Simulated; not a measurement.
# Cl2Zr, a composed functional: a self-consistent calculation at fixed positions

Program: an electronic-structure code (development build), plane waves with its own PAW datasets. The cell is strained, with displaced atoms. It was generated, and needn't be a real material.

## Input

Lengths are in Å, energies in eV and positions fractional. Keys for the starting density, mixing and convergence are left out.

```yaml
crystal:
  lattice:
    - [3.387637, 0.014665, 0.012437]
    - [-1.681119, 2.924487, -0.04346]
    - [-1.665829, 0.8878, 6.455947]
  atoms:
    - { symbol: Cl, position: [0.383459, 0.528912, 0.243043] }
    - { symbol: Zr, position: [0.995176, 0.979704, 0.007423] }
    - { symbol: Cl, position: [0.229984, 0.708111, 0.735328] }
kpoints:
  mp_grid: { grid: [6, 6, 3], shift: [0.0, 0.5, 0.0] }
magnetization:
  spin_polarized: false
scf:
  occupations: { method: fermi_dirac }
  lower_state_search: "off"
hamiltonian:
  pseudopotentials: { kind: paw }
  xc: { exchange: rpw86, correlation: pbe }
basis:
  ecutwfc: 420
```

## Result

- Free energy: -6417.6482 eV per cell, -2139.2161 eV per atom (its zero depends on the PAW datasets)
- Energy extrapolated to zero smearing: -6417.6478 eV per cell
- Valence electrons: 26
- k-points at the start of the run: 54
- Spin: not polarised

Electrons near each atom are the smooth valence density's integral over a sphere (radii in Å: Cl 1.28, Zr 1.40). The spheres may overlap, only waves up to 11 Å⁻¹ are summed, and the values aren't ionic charges.

| Atom | Electrons |
|---|---|
| Cl 1 | 6.43 |
| Zr 2 | 10.22 |
| Cl 3 | 6.30 |

Long-wave Fourier components of the smooth valence density, as its integral over the cell times exp(-iG·r), in electrons:

| h k l | d, Å | Re | Im |
|---|---|---|---|
| 0 0 1 | 6.473 | 9.71 | -0.46 |
| 0 0 2 | 3.236 | -1.08 | -1.69 |
| 0 1 0 | 2.909 | 1.45 | 4.49 |
| 1 0 0 | 2.908 | 3.59 | -5.34 |
| 1 -1 -1 | 2.881 | 3.81 | 5.01 |
| 1 0 -1 | 2.822 | 4.29 | -2.11 |
| 1 -1 0 | 2.813 | 4.21 | 2.38 |
| 0 1 1 | 2.786 | 2.83 | 2.38 |
| 0 1 -1 | 2.538 | 6.67 | -1.37 |
| 1 0 1 | 2.510 | 5.34 | 2.35 |
| 1 -1 -2 | 2.482 | 5.23 | -2.69 |
| 1 -1 1 | 2.357 | 5.93 | -4.22 |
| 1 0 -2 | 2.353 | 6.13 | 4.18 |
| 0 1 2 | 2.311 | 7.14 | -2.06 |

This state isn't known to be the ground state.
